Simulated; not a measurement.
# Cd4Br8, r2SCAN: a self-consistent calculation at fixed positions

Program: an electronic-structure code (development build), plane waves with its own PAW datasets. The cell is strained, with displaced atoms. It was generated, and needn't be a real material.

## Input

Lengths are in Å, energies in eV and positions fractional. Keys for the starting density, mixing and convergence are left out.

```yaml
crystal:
  lattice:
    - [5.976463, 3.527029, 0.066466]
    - [-3.880709, 6.874618, 0.017575]
    - [2.037591, 1.217899, 6.232449]
  atoms:
    - { symbol: Cd, position: [0.989088, 0.002575, 0.986137] }
    - { symbol: Cd, position: [0.985693, 0.493764, 0.016077] }
    - { symbol: Cd, position: [0.468568, 0.752152, 0.020693] }
    - { symbol: Cd, position: [0.498746, 0.241484, 0.995134] }
    - { symbol: Br, position: [0.260924, 0.264662, 0.746193] }
    - { symbol: Br, position: [0.2647, 0.755331, 0.750587] }
    - { symbol: Br, position: [0.732416, 0.006669, 0.770093] }
    - { symbol: Br, position: [0.724209, 0.507247, 0.771666] }
    - { symbol: Br, position: [0.249483, 0.499997, 0.263303] }
    - { symbol: Br, position: [0.243626, 0.989677, 0.240172] }
    - { symbol: Br, position: [0.730667, 0.751574, 0.238714] }
    - { symbol: Br, position: [0.731816, 0.241563, 0.276449] }
kpoints:
  mp_grid: { grid: [3, 3, 3], shift: [0.5, 0.0, 0.5] }
magnetization:
  spin_polarized: false
scf:
  occupations: { method: fermi_dirac }
  lower_state_search: "off"
hamiltonian:
  pseudopotentials: { kind: paw }
  xc: r2scan
basis:
  ecutwfc: 500
```

## Result

- Free energy: -55427.7973 eV per cell, -4618.9831 eV per atom (its zero depends on the PAW datasets)
- Energy extrapolated to zero smearing: -55427.7973 eV per cell
- Valence electrons: 136
- k-points at the start of the run: 14
- Spin: not polarised

Electrons near each atom are the smooth valence density's integral over a sphere (radii in Å: Cd 1.40, Br 1.40). The spheres may overlap, only waves up to 11 Å⁻¹ are summed, and the values aren't ionic charges.

| Atom | Electrons |
|---|---|
| Cd 1 | 18.55 |
| Cd 2 | 18.51 |
| Cd 3 | 18.72 |
| Cd 4 | 18.63 |
| Br 5 | 6.10 |
| Br 6 | 6.12 |
| Br 7 | 6.18 |
| Br 8 | 6.13 |
| Br 9 | 6.12 |
| Br 10 | 6.17 |
| Br 11 | 6.13 |
| Br 12 | 6.09 |

Long-wave Fourier components of the smooth valence density, as its integral over the cell times exp(-iG·r), in electrons:

| h k l | d, Å | Re | Im |
|---|---|---|---|
| 0 1 0 | 7.893 | 1.23 | -0.54 |
| 1 0 0 | 6.461 | -3.41 | -0.97 |
| 0 0 1 | 6.209 | 71.6 | -2.02 |
| 1 0 1 | 5.616 | -0.28 | 0.47 |
| 1 1 0 | 5.040 | 2.96 | -0.55 |
| 1 -1 0 | 4.960 | -4.25 | 1.05 |
| 0 1 1 | 4.890 | 4.80 | 2.87 |
| 0 1 -1 | 4.870 | -1.16 | -2.21 |
| 1 1 1 | 4.615 | -1.58 | 0.70 |
| 1 -1 1 | 4.537 | -0.84 | 3.30 |
| 0 2 0 | 3.946 | 0.08 | -0.02 |
| 1 0 -1 | 3.833 | 0.30 | -0.15 |
| 1 1 -1 | 3.457 | 3.67 | -3.70 |
| 1 -1 -1 | 3.438 | -4.98 | -3.78 |

This state isn't known to be the ground state.
